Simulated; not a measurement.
# Ir6Mo2, a composed functional: a self-consistent calculation at fixed positions

Program: an electronic-structure code (development build), plane waves with its own PAW datasets. The cell is strained, with displaced atoms. It was generated, and needn't be a real material.

## Input

Lengths are in Å, energies in eV and positions fractional. Keys for the starting density, mixing and convergence are left out.

```yaml
crystal:
  lattice:
    - [2.774803, 4.539722, -0.166348]
    - [-2.621265, 4.451077, -0.035917]
    - [-0.104235, -0.093325, 4.220487]
  atoms:
    - { symbol: Ir, position: [0.865535, 0.795626, 0.239186] }
    - { symbol: Ir, position: [0.130387, 0.703176, 0.768787] }
    - { symbol: Ir, position: [0.322426, 0.825689, 0.24311] }
    - { symbol: Ir, position: [0.174925, 0.157066, 0.773408] }
    - { symbol: Ir, position: [0.83875, 0.303202, 0.199369] }
    - { symbol: Ir, position: [0.645474, 0.186974, 0.79529] }
    - { symbol: Mo, position: [0.33637, 0.323322, 0.248025] }
    - { symbol: Mo, position: [0.666094, 0.662661, 0.691455] }
kpoints:
  mp_grid: { grid: [2, 3, 3], shift: [0, 0, 0] }
magnetization:
  spin_polarized: false
scf:
  occupations: { method: fermi_dirac }
hamiltonian:
  pseudopotentials: { kind: paw }
  xc:
    exchange: hjs_pbesol
    correlation: pbesol
    exx: { coeff: 0.219, omega: 0.294 }
basis:
  ecutwfc: 420
```

## Result

The hybrid ran on the mesh above. Its free energy and density were then corrected to a 4×4×4 mesh, by adding the change that a PBEsol run showed between the two meshes.

- Free energy: -80810.6141 eV per cell, -10101.3268 eV per atom (its zero depends on the PAW datasets)
- Valence electrons: 130
- k-points at the start of the run: 10
- Spin: not polarised

Electrons near each atom are the smooth valence density's integral over a sphere (radii in Å: Ir 1.40, Mo 1.40). The spheres may overlap, only waves up to 11 Å⁻¹ are summed, and the values aren't ionic charges.

| Atom | Electrons |
|---|---|
| Ir 1 | 16.87 |
| Ir 2 | 16.90 |
| Ir 3 | 16.88 |
| Ir 4 | 16.82 |
| Ir 5 | 17.02 |
| Ir 6 | 17.02 |
| Mo 7 | 13.41 |
| Mo 8 | 13.31 |

Long-wave Fourier components of the smooth valence density, as its integral over the cell times exp(-iG·r), in electrons:

| h k l | d, Å | Re | Im |
|---|---|---|---|
| 1 0 0 | 4.687 | 6.29 | -1.69 |
| 0 1 0 | 4.557 | 3.81 | 0.92 |
| 1 1 0 | 4.490 | 5.15 | 1.37 |
| 0 0 1 | 4.214 | 8.88 | -0.74 |
| 1 0 -1 | 3.239 | 1.01 | 1.90 |
| 1 1 -1 | 3.142 | 6.98 | 3.75 |
| 0 1 1 | 3.123 | 6.48 | -5.62 |
| 0 1 -1 | 3.066 | -1.69 | -8.96 |
| 1 0 1 | 3.038 | 5.20 | -1.20 |
| 1 1 1 | 3.008 | 1.97 | 1.46 |
| 1 -1 0 | 2.695 | -3.61 | -9.94 |
| 2 1 0 | 2.653 | -4.02 | 2.44 |
| 1 2 0 | 2.582 | -3.15 | -2.39 |
| 2 0 0 | 2.344 | -20.7 | -0.59 |

This state isn't known to be the ground state.
